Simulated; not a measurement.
# SnSi2O6B, r2SCAN: a self-consistent calculation at fixed positions

Program: an electronic-structure code (development build), plane waves with its own PAW datasets. The cell is a known structure type with other elements put in, at an estimated volume. It was generated, and needn't be a real material.

## Input

Lengths are in Å, energies in eV and positions fractional. Keys for the starting density, mixing and convergence are left out.

```yaml
crystal:
  lattice:
    - [2.400389, 4.157594, 0.0]
    - [-2.400389, 4.157594, 0.0]
    - [-2.400389, 1.385861, 5.07582]
  atoms:
    - { symbol: Sn, position: [0.5, 0.0, 0.5] }
    - { symbol: Si, position: [0.27, 0.46, 0.81] }
    - { symbol: Si, position: [0.73, 0.54, 0.19] }
    - { symbol: O, position: [0.524, 0.243, 0.735] }
    - { symbol: O, position: [0.233, 0.789, 0.735] }
    - { symbol: O, position: [0.978, 0.498, 0.735] }
    - { symbol: O, position: [0.476, 0.757, 0.265] }
    - { symbol: O, position: [0.767, 0.211, 0.265] }
    - { symbol: O, position: [0.022, 0.502, 0.265] }
    - { symbol: B, position: [0.0, 0.0, 0.0] }
kpoints:
  mp_grid: { grid: [5, 5, 4], shift: [0.0, 0.5, 0.5] }
magnetization:
  spin_polarized: false
scf:
  occupations: { method: fermi_dirac }
  lower_state_search: "off"
hamiltonian:
  pseudopotentials: { kind: paw }
  xc: r2scan
basis:
  ecutwfc: 500
```

## Result

- Free energy: -10869.9486 eV per cell, -1086.9949 eV per atom (its zero depends on the PAW datasets)
- Energy extrapolated to zero smearing: -10869.8961 eV per cell
- Valence electrons: 61
- k-points at the start of the run: 50
- Spin: not polarised

Electrons near each atom are the smooth valence density's integral over a sphere (radii in Å: Sn 1.40, Si 1.40, O 0.95, B 1.15). The spheres may overlap, only waves up to 11 Å⁻¹ are summed, and the values aren't ionic charges.

| Atom | Electrons |
|---|---|
| Sn 1 | 12.31 |
| Si 2 | 10.58 |
| Si 3 | 10.58 |
| O 4 | 6.08 |
| O 5 | 6.08 |
| O 6 | 6.08 |
| O 7 | 6.08 |
| O 8 | 6.08 |
| O 9 | 6.08 |
| B 10 | 2.10 |

Long-wave Fourier components of the smooth valence density, as its integral over the cell times exp(-iG·r), in electrons:

| h k l | d, Å | Re | Im |
|---|---|---|---|
| 0 0 1 | 5.076 | -10.4 | 0.00 |
| 0 1 1 | 4.011 | -7.26 | 0.00 |
| 1 0 0 | 4.011 | -7.26 | 0.00 |
| 1 1 0 | 4.011 | -7.26 | 0.00 |
| 0 1 0 | 3.649 | 0.75 | 0.00 |
| 1 0 -1 | 3.649 | 0.75 | 0.00 |
| 1 1 1 | 3.649 | 0.75 | 0.00 |
| 1 0 1 | 2.808 | 16.4 | 0.00 |
| 0 1 2 | 2.808 | 16.4 | 0.00 |
| 1 1 -1 | 2.808 | 16.4 | 0.00 |
| 0 0 2 | 2.538 | -17.3 | 0.00 |
| 0 1 -1 | 2.457 | -6.20 | 0.00 |
| 1 1 2 | 2.457 | -6.20 | 0.00 |
| 1 0 -2 | 2.457 | -6.20 | 0.00 |

This state isn't known to be the ground state.
